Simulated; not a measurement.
# B2Ru3Sm, PBEsol: a self-consistent calculation at fixed positions

Program: an electronic-structure code (development build), plane waves with its own PAW datasets. The cell is a slab in vacuum. It was generated, and needn't be a real material.

## Input

Lengths are in Å, energies in eV and positions fractional. Keys for the starting density, mixing and convergence are left out.

```yaml
crystal:
  lattice:
    - [3.051287, 0.0, 0.0]
    - [0.05909, 5.591495, 0.0]
    - [0.0, 0.0, 20.32186184]
  atoms:
    - { symbol: B, position: [0.974478, 0.073991, 0.49789972] }
    - { symbol: B, position: [0.013417, 0.583072, 0.41826876] }
    - { symbol: Ru, position: [0.498429, 0.071019, 0.57684368] }
    - { symbol: Ru, position: [0.518478, 0.323649, 0.45455516] }
    - { symbol: Ru, position: [0.502906, 0.816962, 0.45770888] }
    - { symbol: Sm, position: [0.980302, 0.561657, 0.58173124] }
kpoints:
  mp_grid: { grid: [6, 3, 1], shift: [0.0, 0.5, 0.0] }
magnetization:
  spin_polarized: false
scf:
  occupations: { method: fermi_dirac, width: 0.0283 }
  lower_state_search: "off"
hamiltonian:
  pseudopotentials: { kind: paw }
  xc: pbesol
efield:
  axis: 3
  dipole_correction: true
basis:
  ecutwfc: 420
```

## Result

- Free energy: -25891.2886 eV per cell, -4315.2148 eV per atom (its zero depends on the PAW datasets)
- Energy extrapolated to zero smearing: -25891.2329 eV per cell
- Valence electrons: 70
- k-points at the start of the run: 10
- Spin: not polarised

Electrons near each atom are the smooth valence density's integral over a sphere (radii in Å: B 1.15, Ru 1.40, Sm 1.40). The spheres may overlap, only waves up to 11 Å⁻¹ are summed, and the values aren't ionic charges.

| Atom | Electrons |
|---|---|
| B 1 | 2.98 |
| B 2 | 2.71 |
| Ru 3 | 15.05 |
| Ru 4 | 15.19 |
| Ru 5 | 15.26 |
| Sm 6 | 13.76 |

Long-wave Fourier components of the smooth valence density, as its integral over the cell times exp(-iG·r), in electrons:

| h k l | d, Å | Re | Im |
|---|---|---|---|
| 0 0 1 | 20.322 | -63.7 | 4.94 |
| 0 0 2 | 10.161 | 46.6 | -6.90 |
| 0 0 3 | 6.774 | -24.4 | 4.39 |
| 0 1 0 | 5.591 | 0.03 | -0.70 |
| 0 1 1 | 5.391 | 0.35 | 1.88 |
| 0 1 -1 | 5.391 | -1.19 | -0.42 |
| 0 0 4 | 5.080 | 2.84 | 2.07 |
| 0 1 2 | 4.899 | 0.06 | -2.84 |
| 0 1 -2 | 4.899 | 2.77 | 1.32 |
| 0 1 3 | 4.312 | -0.87 | 3.36 |
| 0 1 -3 | 4.312 | -4.18 | -1.97 |
| 0 0 5 | 4.064 | 13.2 | -10.4 |
| 0 1 4 | 3.760 | 1.54 | -3.30 |
| 0 1 -4 | 3.760 | 4.87 | 2.42 |

This state isn't known to be the ground state.
